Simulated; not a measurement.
# NiW2Si2, HSE06: a self-consistent calculation at fixed positions

Program: an electronic-structure code (development build), plane waves with its own PAW datasets. The cell is a known structure type with other elements put in, at an estimated volume. It was generated, and needn't be a real material.

## Input

Lengths are in Å, energies in eV and positions fractional. Keys for the starting density, mixing and convergence are left out.

```yaml
crystal:
  lattice:
    - [0.0, 0.0, 3.503357]
    - [3.90089, -2.516419, 1.751679]
    - [3.90089, 2.516419, -1.751679]
  atoms:
    - { symbol: Ni, position: [0.0, 0.0, 0.0] }
    - { symbol: W, position: [0.5, 0.705, 0.705] }
    - { symbol: W, position: [0.5, 0.295, 0.295] }
    - { symbol: Si, position: [0.8, 0.7, 0.3] }
    - { symbol: Si, position: [0.2, 0.3, 0.7] }
kpoints:
  mp_grid: { grid: [4, 3, 3], shift: [0, 0, 0] }
magnetization:
  spin_polarized: false
scf:
  occupations: { method: fermi_dirac }
hamiltonian:
  pseudopotentials: { kind: paw }
  xc: hse06
basis:
  ecutwfc: 420
```

## Result

The hybrid ran on the mesh above. Its free energy and density were then corrected to a 6×4×4 mesh, by adding the change that a PBE run showed between the two meshes.

- Free energy: -27881.4761 eV per cell, -5576.2952 eV per atom (its zero depends on the PAW datasets)
- Valence electrons: 54
- k-points at the start of the run: 14
- Spin: not polarised

Electrons near each atom are the smooth valence density's integral over a sphere (radii in Å: Ni 1.38, W 1.40, Si 1.40). The spheres may overlap, only waves up to 11 Å⁻¹ are summed, and the values aren't ionic charges.

| Atom | Electrons |
|---|---|
| Ni 1 | 18.19 |
| W 2 | 12.34 |
| W 3 | 12.34 |
| Si 4 | 4.38 |
| Si 5 | 4.38 |

Long-wave Fourier components of the smooth valence density, as its integral over the cell times exp(-iG·r), in electrons:

| h k l | d, Å | Re | Im |
|---|---|---|---|
| 0 0 1 | 4.229 | 8.66 | 0.00 |
| 0 1 0 | 4.229 | 8.66 | 0.00 |
| 0 1 1 | 3.901 | 3.21 | 0.00 |
| 1 0 -1 | 3.196 | 15.9 | 0.00 |
| 1 1 0 | 3.196 | 15.9 | 0.00 |
| 1 1 -1 | 2.875 | 0.25 | 0.00 |
| 1 0 0 | 2.875 | 0.25 | 0.00 |
| 0 1 -1 | 2.516 | 23.1 | 0.00 |
| 1 0 -2 | 2.314 | 20.5 | 0.00 |
| 1 1 1 | 2.314 | 20.5 | 0.00 |
| 1 2 0 | 2.314 | 20.5 | 0.00 |
| 1 -1 -1 | 2.314 | 20.5 | 0.00 |
| 0 1 2 | 2.310 | 19.0 | 0.00 |
| 0 2 1 | 2.310 | 19.0 | 0.00 |

This state isn't known to be the ground state.
